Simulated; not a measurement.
# H4K2N2, Hartree-Fock: a self-consistent calculation at fixed positions

Program: an electronic-structure code (development build), plane waves with its own PAW datasets. The cell is strained, with displaced atoms. It was generated, and needn't be a real material.

## Input

Lengths are in Å, energies in eV and positions fractional. Keys for the starting density, mixing and convergence are left out.

```yaml
crystal:
  lattice:
    - [4.694752, -0.037682, 0.006631]
    - [-0.032078, 3.911486, -0.034079]
    - [-0.63483, -0.048876, 6.133252]
  atoms:
    - { symbol: H, position: [0.282659, 0.02793, 0.871718] }
    - { symbol: H, position: [0.733762, 0.551673, 0.11231] }
    - { symbol: H, position: [0.663782, 0.951918, 0.13317] }
    - { symbol: H, position: [0.284928, 0.487985, 0.866987] }
    - { symbol: K, position: [0.208024, 0.231975, 0.290255] }
    - { symbol: K, position: [0.766784, 0.718922, 0.690236] }
    - { symbol: "N", position: [0.292549, 0.24137, 0.770891] }
    - { symbol: "N", position: [0.719337, 0.730871, 0.219578] }
kpoints:
  mp_grid: { grid: [2, 3, 2], shift: [0, 0, 0] }
magnetization:
  spin_polarized: false
scf:
  occupations: { method: fermi_dirac, width: 0.149 }
hamiltonian:
  pseudopotentials: { kind: paw }
  xc: hf
total_charge: -1
basis:
  ecutwfc: 420
```

## Result

The hybrid ran on the mesh above. Its free energy and density were then corrected to a 4×5×3 mesh, by adding the change that a PBE run showed between the two meshes.

- Free energy: -3853.7461 eV per cell, -481.7183 eV per atom (its zero depends on the PAW datasets)
- Valence electrons: 33
- k-points at the start of the run: 8
- Spin: not polarised

Electrons near each atom are the smooth valence density's integral over a sphere (radii in Å: H 0.66, K 1.40, N 1.02). The spheres may overlap, only waves up to 11 Å⁻¹ are summed, and the values aren't ionic charges.

| Atom | Electrons |
|---|---|
| H 1 | 0.94 |
| H 2 | 1.11 |
| H 3 | 0.95 |
| H 4 | 0.83 |
| K 5 | 7.87 |
| K 6 | 7.87 |
| N 7 | 5.13 |
| N 8 | 5.33 |

Long-wave Fourier components of the smooth valence density, as its integral over the cell times exp(-iG·r), in electrons:

| h k l | d, Å | Re | Im |
|---|---|---|---|
| 0 0 1 | 6.133 | -0.74 | -0.17 |
| 1 0 0 | 4.670 | -0.37 | 0.12 |
| 1 0 -1 | 3.912 | -0.01 | 0.65 |
| 0 1 0 | 3.911 | -0.80 | 0.25 |
| 1 0 1 | 3.546 | -2.52 | -1.57 |
| 0 1 -1 | 3.324 | 2.15 | 0.78 |
| 0 1 1 | 3.272 | -1.85 | -1.14 |
| 0 0 2 | 3.067 | -15.2 | -1.45 |
| 1 -1 0 | 3.025 | 17.3 | -1.63 |
| 1 1 0 | 2.972 | -17.2 | -2.74 |
| 1 -1 -1 | 2.771 | -4.97 | 0.72 |
| 1 1 -1 | 2.760 | 4.48 | 0.33 |
| 1 0 -2 | 2.692 | -9.01 | 0.28 |
| 1 -1 1 | 2.658 | 1.60 | -0.29 |

This state isn't known to be the ground state.
